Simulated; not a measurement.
# K2Au2S2, PBE: a self-consistent calculation at fixed positions

Program: an electronic-structure code (development build), plane waves with its own PAW datasets. The cell is strained, with displaced atoms. It was generated, and needn't be a real material.

## Input

Lengths are in Å, energies in eV and positions fractional. Keys for the starting density, mixing and convergence are left out.

```yaml
crystal:
  lattice:
    - [3.291519, 3.994666, 0.00713]
    - [3.238265, -3.9519, -0.120178]
    - [0.116922, -0.105738, -6.318268]
  atoms:
    - { symbol: K, position: [0.364894, 0.642369, 0.742523] }
    - { symbol: K, position: [0.619274, 0.382631, 0.208931] }
    - { symbol: Au, position: [0.964045, 0.991247, 0.981623] }
    - { symbol: Au, position: [0.993967, 0.996848, 0.503549] }
    - { symbol: S, position: [0.767129, 0.186585, 0.75506] }
    - { symbol: S, position: [0.207249, 0.791338, 0.259876] }
kpoints:
  mp_grid: { grid: [4, 4, 3], shift: [0.0, 0.5, 0.5] }
magnetization:
  spin_polarized: false
scf:
  occupations: { method: fermi_dirac }
  lower_state_search: "off"
hamiltonian:
  pseudopotentials: { kind: paw }
  xc: pbe
basis:
  ecutwfc: 420
```

## Result

- Free energy: -31182.3483 eV per cell, -5197.0581 eV per atom (its zero depends on the PAW datasets)
- Energy extrapolated to zero smearing: -31182.3483 eV per cell
- Valence electrons: 68
- k-points at the start of the run: 24
- Spin: not polarised

Electrons near each atom are the smooth valence density's integral over a sphere (radii in Å: K 1.40, Au 1.40, S 1.32). The spheres may overlap, only waves up to 11 Å⁻¹ are summed, and the values aren't ionic charges.

| Atom | Electrons |
|---|---|
| K 1 | 7.84 |
| K 2 | 7.83 |
| Au 3 | 18.12 |
| Au 4 | 17.96 |
| S 5 | 5.74 |
| S 6 | 5.41 |

Long-wave Fourier components of the smooth valence density, as the integral over the cell of the density times exp(-iG·r), in electrons:

| h k l | d, Å | Re | Im |
|---|---|---|---|
| 0 0 1 | 6.313 | 1.29 | 2.54 |
| 1 0 0 | 5.078 | 23.3 | 3.80 |
| 0 1 0 | 5.008 | 25.0 | 2.16 |
| 0 1 1 | 4.019 | -2.86 | 1.89 |
| 1 -1 0 | 3.971 | 20.9 | 2.53 |
| 1 0 1 | 3.970 | -0.60 | 5.93 |
| 1 0 -1 | 3.943 | -2.37 | 2.68 |
| 0 1 -1 | 3.834 | 0.75 | -4.07 |
| 1 -1 -1 | 3.413 | 14.2 | 0.10 |
| 1 -1 1 | 3.312 | -13.9 | 0.73 |
| 1 1 0 | 3.263 | 40.9 | 4.74 |
| 0 0 2 | 3.156 | 8.42 | -0.30 |
| 1 1 1 | 2.942 | -0.44 | 4.10 |
| 1 1 -1 | 2.857 | 1.31 | 0.86 |

This state isn't known to be the ground state.
